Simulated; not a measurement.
# SrSe, r2SCAN: a self-consistent calculation at fixed positions

Program: an electronic-structure code (development build), plane waves with its own PAW datasets. The cell matches entry 9008729 of the Crystallography Open Database, at 0.989 times its volume per atom.

## Input

Lengths are in Å, energies in eV and positions fractional. Keys for the starting density, mixing and convergence are left out.

```yaml
crystal:
  lattice:
    - [0.0, 3.103858, 3.103858]
    - [3.103858, 0.0, 3.103858]
    - [3.103858, 3.103858, 0.0]
  atoms:
    - { symbol: Sr, position: [0.0, 0.0, 0.0] }
    - { symbol: Se, position: [0.5, 0.5, 0.5] }
kpoints:
  mp_grid: { grid: [5, 5, 5], shift: [0.0, 0.0, 0.0] }
magnetization:
  spin_polarized: false
scf:
  occupations: { method: gaussian, width: 0.0432 }
  lower_state_search: "off"
hamiltonian:
  pseudopotentials: { kind: paw }
  xc: r2scan
basis:
  ecutwfc: 500
```

## Result

- Free energy: -9037.9897 eV per cell, -4518.9948 eV per atom (its zero depends on the PAW datasets)
- Energy extrapolated to zero smearing: -9037.9897 eV per cell
- Valence electrons: 26
- k-points at the start of the run: 10
- Spin: not polarised

Electrons near each atom are the smooth valence density's integral over a sphere (radii in Å: Sr 1.40, Se 1.40). The spheres may overlap, only waves up to 11 Å⁻¹ are summed, and the values aren't ionic charges.

| Atom | Electrons |
|---|---|
| Sr 1 | 8.04 |
| Se 2 | 15.18 |

Long-wave Fourier components of the smooth valence density, as its integral over the cell times exp(-iG·r), in electrons:

| h k l | d, Å | Re | Im |
|---|---|---|---|
| 0 1 0 | 3.584 | -6.64 | 0.00 |
| 1 0 0 | 3.584 | -6.64 | 0.00 |
| 1 1 1 | 3.584 | -6.64 | 0.00 |
| 0 0 1 | 3.584 | -6.64 | 0.00 |
| 0 1 1 | 3.104 | 16.1 | 0.00 |
| 1 0 1 | 3.104 | 16.1 | 0.00 |
| 1 1 0 | 3.104 | 16.1 | 0.00 |
| 0 1 -1 | 2.195 | 11.3 | 0.00 |
| 1 0 -1 | 2.195 | 11.3 | 0.00 |
| 1 1 2 | 2.195 | 11.3 | 0.00 |
| 1 2 1 | 2.195 | 11.3 | 0.00 |
| 1 -1 0 | 2.195 | 11.3 | 0.00 |
| 2 1 1 | 2.195 | 11.3 | 0.00 |
| 0 2 1 | 1.872 | -5.22 | 0.00 |

This state isn't known to be the ground state.
